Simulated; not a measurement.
# Si4Cl8H4, RPBE: a self-consistent calculation at fixed positions

Program: an electronic-structure code (development build), plane waves with its own PAW datasets. The cell is a known structure type with other elements put in, then strained and with its atoms displaced. It was generated, and needn't be a real material.

## Input

Lengths are in Å, energies in eV and positions fractional. Keys for the starting density, mixing and convergence are left out.

```yaml
crystal:
  lattice:
    - [6.024413, 0.015478, 0.102789]
    - [2.997318, -5.789436, 0.180967]
    - [0.426214, 0.216086, -9.29264]
  atoms:
    - { symbol: Si, position: [0.321591, 0.742425, 0.414049] }
    - { symbol: Si, position: [0.92829, 0.748094, 0.073908] }
    - { symbol: Si, position: [0.666202, 0.257043, 0.584186] }
    - { symbol: Si, position: [0.057934, 0.264745, 0.924376] }
    - { symbol: Cl, position: [0.978306, 0.777906, 0.415473] }
    - { symbol: Cl, position: [0.271731, 0.773416, 0.07718] }
    - { symbol: Cl, position: [0.023835, 0.241408, 0.581574] }
    - { symbol: Cl, position: [0.742327, 0.23527, 0.921975] }
    - { symbol: Cl, position: [0.434654, 0.642873, 0.647639] }
    - { symbol: Cl, position: [0.925191, 0.638763, 0.856912] }
    - { symbol: Cl, position: [0.550704, 0.373919, 0.356627] }
    - { symbol: Cl, position: [0.068326, 0.383627, 0.147826] }
    - { symbol: H, position: [0.420706, 0.871538, 0.373709] }
    - { symbol: H, position: [0.706073, 0.878215, 0.146926] }
    - { symbol: H, position: [0.571469, 0.136298, 0.644424] }
    - { symbol: H, position: [0.299003, 0.112726, 0.857785] }
kpoints:
  mp_grid: { grid: [4, 3, 2], shift: [0.5, 0.5, 0.0] }
magnetization:
  spin_polarized: false
scf:
  occupations: { method: fermi_dirac }
  lower_state_search: "off"
hamiltonian:
  pseudopotentials: { kind: paw }
  xc: rpbe
basis:
  ecutwfc: 420
```

## Result

- Free energy: -11284.5846 eV per cell, -705.2865 eV per atom (its zero depends on the PAW datasets)
- Energy extrapolated to zero smearing: -11284.4434 eV per cell
- Valence electrons: 76
- k-points at the start of the run: 12
- Spin: not polarised

Electrons near each atom are the smooth valence density's integral over a sphere (radii in Å: Si 1.40, Cl 1.28, H 0.66). The spheres may overlap, only waves up to 11 Å⁻¹ are summed, and the values aren't ionic charges.

| Atom | Electrons |
|---|---|
| Si 1 | 4.18 |
| Si 2 | 3.96 |
| Si 3 | 3.90 |
| Si 4 | 3.99 |
| Cl 5 | 6.37 |
| Cl 6 | 6.26 |
| Cl 7 | 6.29 |
| Cl 8 | 6.35 |
| Cl 9 | 6.28 |
| Cl 10 | 6.35 |
| Cl 11 | 6.33 |
| Cl 12 | 6.33 |
| H 13 | 0.83 |
| H 14 | 0.78 |
| H 15 | 0.83 |
| H 16 | 0.73 |

Long-wave Fourier components of the smooth valence density, as its integral over the cell times exp(-iG·r), in electrons:

| h k l | d, Å | Re | Im |
|---|---|---|---|
| 0 0 1 | 9.291 | 0.37 | -0.01 |
| 0 1 0 | 5.793 | -10.9 | 0.86 |
| 1 0 0 | 5.351 | 9.84 | -0.26 |
| 1 1 0 | 5.336 | 10.5 | -0.20 |
| 0 1 -1 | 5.019 | -4.53 | 0.20 |
| 0 1 1 | 4.818 | 4.13 | 0.77 |
| 1 0 1 | 4.733 | 2.69 | 0.68 |
| 0 0 2 | 4.646 | 9.95 | 0.29 |
| 1 1 1 | 4.636 | -2.64 | -0.46 |
| 1 1 -1 | 4.619 | -13.5 | -0.28 |
| 1 0 -1 | 4.547 | 12.9 | 0.76 |
| 0 1 -2 | 3.708 | 4.05 | -0.48 |
| 1 0 2 | 3.592 | -3.95 | 0.55 |
| 0 1 2 | 3.546 | 3.16 | -0.05 |

This state isn't known to be the ground state.
